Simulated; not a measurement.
# P4Nb4Zr4, r2SCAN: a self-consistent calculation at fixed positions

Program: an electronic-structure code (development build), plane waves with its own PAW datasets. The cell is strained, with displaced atoms. It was generated, and needn't be a real material.

## Input

Lengths are in Å, energies in eV and positions fractional. Keys for the starting density, mixing and convergence are left out.

```yaml
crystal:
  lattice:
    - [7.053999, 0.00036, 0.00019]
    - [0.000187, 3.652245, 0.000365]
    - [0.00023, 0.000853, 8.529178]
  atoms:
    - { symbol: P, position: [0.292365, 0.214657, 0.660573] }
    - { symbol: P, position: [0.219332, 0.735198, 0.178878] }
    - { symbol: P, position: [0.748461, 0.266137, 0.877049] }
    - { symbol: P, position: [0.74639, 0.772163, 0.352597] }
    - { symbol: Nb, position: [0.106234, 0.220376, 0.951799] }
    - { symbol: Nb, position: [0.333061, 0.723521, 0.420346] }
    - { symbol: Nb, position: [0.638576, 0.272362, 0.566217] }
    - { symbol: Nb, position: [0.844692, 0.716365, 0.034944] }
    - { symbol: Zr, position: [0.040139, 0.215503, 0.32548] }
    - { symbol: Zr, position: [0.462717, 0.74282, 0.83441] }
    - { symbol: Zr, position: [0.548979, 0.290551, 0.171136] }
    - { symbol: Zr, position: [0.951881, 0.710151, 0.654329] }
kpoints:
  mp_grid: { grid: [3, 5, 2], shift: [0.0, 0.0, 0.0] }
magnetization:
  spin_polarized: false
scf:
  occupations: { method: fermi_dirac }
  lower_state_search: "off"
hamiltonian:
  pseudopotentials: { kind: paw }
  xc: r2scan
basis:
  ecutwfc: 500
```

## Result

- Free energy: -38081.6270 eV per cell, -3173.4689 eV per atom (its zero depends on the PAW datasets)
- Energy extrapolated to zero smearing: -38081.5346 eV per cell
- Valence electrons: 120
- k-points at the start of the run: 16
- Spin: not polarised

Electrons near each atom are the smooth valence density's integral over a sphere (radii in Å: P 1.39, Nb 1.40, Zr 1.40). The spheres may overlap, only waves up to 11 Å⁻¹ are summed, and the values aren't ionic charges.

| Atom | Electrons |
|---|---|
| P 1 | 4.77 |
| P 2 | 5.13 |
| P 3 | 5.18 |
| P 4 | 4.77 |
| Nb 5 | 11.38 |
| Nb 6 | 11.57 |
| Nb 7 | 11.36 |
| Nb 8 | 11.77 |
| Zr 9 | 10.20 |
| Zr 10 | 10.03 |
| Zr 11 | 10.00 |
| Zr 12 | 9.94 |

Long-wave Fourier components of the smooth valence density, as its integral over the cell times exp(-iG·r), in electrons:

| h k l | d, Å | Re | Im |
|---|---|---|---|
| 0 0 1 | 8.529 | 1.25 | -1.54 |
| 1 0 0 | 7.054 | 1.88 | 2.68 |
| 1 0 1 | 5.436 | 3.32 | 2.26 |
| 1 0 -1 | 5.436 | 10.8 | 4.66 |
| 0 0 2 | 4.265 | 7.02 | 2.51 |
| 0 1 0 | 3.652 | -4.77 | 0.19 |
| 1 0 2 | 3.650 | 18.7 | 5.62 |
| 1 0 -2 | 3.649 | -9.89 | 3.13 |
| 2 0 0 | 3.527 | 8.23 | -1.46 |
| 0 1 1 | 3.358 | -4.43 | -0.98 |
| 0 1 -1 | 3.357 | 5.36 | -0.41 |
| 2 0 1 | 3.259 | -0.60 | 1.62 |
| 2 0 -1 | 3.259 | 6.84 | -3.46 |
| 1 1 0 | 3.243 | 4.47 | -3.51 |

This state isn't known to be the ground state.
